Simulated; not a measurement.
# KAuS3O6, PBEsol with spin-orbit coupling: a self-consistent calculation at fixed positions

Program: an electronic-structure code (development build), plane waves with its own PAW datasets. The cell is a known structure type with other elements put in, at an estimated volume. It was generated, and needn't be a real material.

## Input

Lengths are in Å, energies in eV and positions fractional. Keys for the starting density, mixing and convergence are left out.

```yaml
crystal:
  lattice:
    - [5.690493, 0.0, 0.0]
    - [0.0, 5.690493, 0.0]
    - [0.0, 0.0, 5.690493]
  atoms:
    - { symbol: K, position: [0.0, 0.0, 0.0] }
    - { symbol: Au, position: [0.5, 0.5, 0.5] }
    - { symbol: S, position: [0.0, 0.5, 0.5] }
    - { symbol: S, position: [0.5, 0.0, 0.5] }
    - { symbol: S, position: [0.5, 0.5, 0.0] }
    - { symbol: O, position: [0.0, 0.24, 0.5] }
    - { symbol: O, position: [0.0, 0.76, 0.5] }
    - { symbol: O, position: [0.5, 0.0, 0.24] }
    - { symbol: O, position: [0.5, 0.0, 0.76] }
    - { symbol: O, position: [0.24, 0.5, 0.0] }
    - { symbol: O, position: [0.76, 0.5, 0.0] }
kpoints:
  mp_grid: { grid: [3, 3, 3], shift: [0.0, 0.0, 0.0] }
magnetization:
  noncollinear: true
  spin_orbit: true
scf:
  occupations: { method: fermi_dirac }
hamiltonian:
  pseudopotentials: { kind: paw_fr }
  xc: pbesol
basis:
  ecutwfc: 420
```

## Result

- Free energy: -20568.1197 eV per cell, -1869.8291 eV per atom (its zero depends on the PAW datasets)
- Energy extrapolated to zero smearing: -20568.0527 eV per cell
- Valence electrons: 82
- k-points at the start of the run: 4
- Spin: spinor wavefunctions, with every site's spin moment under 0.01 μB

Electrons near each atom are the smooth valence density's integral over a sphere (radii in Å: K 1.40, Au 1.40, S 1.32, O 0.95). The spheres may overlap, only waves up to 11 Å⁻¹ are summed, and the values aren't ionic charges.

| Atom | Electrons |
|---|---|
| K 1 | 7.78 |
| Au 2 | 17.68 |
| S 3 | 7.55 |
| S 4 | 7.55 |
| S 5 | 7.55 |
| O 6 | 5.78 |
| O 7 | 5.78 |
| O 8 | 5.78 |
| O 9 | 5.78 |
| O 10 | 5.78 |
| O 11 | 5.78 |

Long-wave Fourier components of the smooth valence density, as its integral over the cell times exp(-iG·r), in electrons:

| h k l | d, Å | Re | Im |
|---|---|---|---|
| 0 0 1 | 5.691 | -13.0 | 0.00 |
| 0 1 0 | 5.691 | -13.0 | 0.00 |
| 1 0 0 | 5.691 | -13.0 | 0.00 |
| 0 1 1 | 4.024 | 6.90 | 0.00 |
| 0 1 -1 | 4.024 | 6.90 | 0.00 |
| 1 0 1 | 4.024 | 6.90 | 0.00 |
| 1 0 -1 | 4.024 | 6.90 | 0.00 |
| 1 1 0 | 4.024 | 6.90 | 0.00 |
| 1 -1 0 | 4.024 | 6.90 | 0.00 |
| 1 1 1 | 3.285 | -0.72 | 0.00 |
| 1 1 -1 | 3.285 | -0.72 | 0.00 |
| 1 -1 1 | 3.285 | -0.72 | 0.00 |
| 1 -1 -1 | 3.285 | -0.72 | 0.00 |
| 0 0 2 | 2.845 | 31.0 | 0.00 |

This state isn't known to be the ground state.
